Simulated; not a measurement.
# P4Ni4Y2, a composed functional +U: a self-consistent calculation at fixed positions

Program: an electronic-structure code (development build), plane waves with its own PAW datasets. The cell is a slab in vacuum. It was generated, and needn't be a real material.

## Input

Lengths are in Å, energies in eV and positions fractional. Keys for the starting density, mixing and convergence are left out.

```yaml
crystal:
  lattice:
    - [7.838, 0.0, 0.0]
    - [-1.932674, 5.189042, 0.0]
    - [0.0, 0.0, 19.61516554]
  atoms:
    - { symbol: P, position: [0.475513, 0.101268, 0.47365922] }
    - { symbol: P, position: [0.769599, 0.760025, 0.56613159] }
    - { symbol: P, position: [0.966456, 0.359569, 0.47384106] }
    - { symbol: P, position: [0.261853, 0.023878, 0.56618966] }
    - { symbol: Ni, position: [0.728669, 0.47496, 0.47159022] }
    - { symbol: Ni, position: [0.014777, 0.136947, 0.56622251] }
    - { symbol: Ni, position: [0.717732, 0.985531, 0.47870489] }
    - { symbol: Ni, position: [0.006008, 0.62037, 0.56666183] }
    - { symbol: "Y", position: [0.083668, 0.912116, 0.43333817] }
    - { symbol: "Y", position: [0.357404, 0.544147, 0.52009252] }
kpoints:
  mp_grid: { grid: [3, 4, 1], shift: [0.0, 0.5, 0.0] }
magnetization:
  spin_polarized: false
scf:
  occupations: { method: fermi_dirac }
  lower_state_search: "off"
hamiltonian:
  pseudopotentials: { kind: paw }
  xc: { exchange: { rpbe: 0.49, b88: 0.51 }, correlation: pbe }
  hubbard: { projectors: atomic, sites: [{ species: Ni, l: d, u_eff: 2.22 }] }
efield:
  axis: 3
  dipole_correction: true
basis:
  ecutwfc: 420
```

## Result

- Free energy: -34138.8189 eV per cell, -3413.8819 eV per atom (its zero depends on the PAW datasets)
- Energy extrapolated to zero smearing: -34138.6975 eV per cell
- Valence electrons: 114
- k-points at the start of the run: 6
- Spin: not polarised

Electrons near each atom are the smooth valence density's integral over a sphere (radii in Å: P 1.39, Ni 1.38, Y 1.40). The spheres may overlap, only waves up to 11 Å⁻¹ are summed, and the values aren't ionic charges.

| Atom | Electrons |
|---|---|
| P 1 | 4.61 |
| P 2 | 4.60 |
| P 3 | 4.84 |
| P 4 | 4.58 |
| Ni 5 | 17.78 |
| Ni 6 | 17.81 |
| Ni 7 | 17.85 |
| Ni 8 | 17.72 |
| Y 9 | 8.81 |
| Y 10 | 8.77 |

Eigenvalues of the Hubbard occupation matrices (for one spin):

- Ni 5 3d: 0.87 0.90 0.92 0.94 0.96
- Ni 6 3d: 0.87 0.90 0.93 0.94 0.96
- Ni 7 3d: 0.87 0.90 0.92 0.94 0.96
- Ni 8 3d: 0.86 0.90 0.93 0.94 0.96

Long-wave Fourier components of the smooth valence density, as its integral over the cell times exp(-iG·r), in electrons:

| h k l | d, Å | Re | Im |
|---|---|---|---|
| 0 0 1 | 19.615 | -107 | 8.35 |
| 0 0 2 | 9.808 | 88.0 | -14.0 |
| 1 0 0 | 7.345 | 30.6 | 19.8 |
| 1 0 1 | 6.879 | -21.6 | -9.11 |
| 1 0 -1 | 6.879 | -32.2 | -30.9 |
| 0 0 3 | 6.538 | -61.7 | 15.2 |
| 1 0 2 | 5.879 | 6.63 | 0.71 |
| 1 0 -2 | 5.879 | 27.3 | 40.0 |
| 0 1 0 | 5.189 | 2.37 | 2.22 |
| 1 -1 0 | 5.174 | 2.61 | -3.27 |
| 0 1 1 | 5.016 | -2.12 | -3.76 |
| 0 1 -1 | 5.016 | -1.31 | 0.22 |
| 1 -1 1 | 5.003 | -5.18 | 3.62 |
| 1 -1 -1 | 5.003 | 1.02 | 0.94 |

This state isn't known to be the ground state.
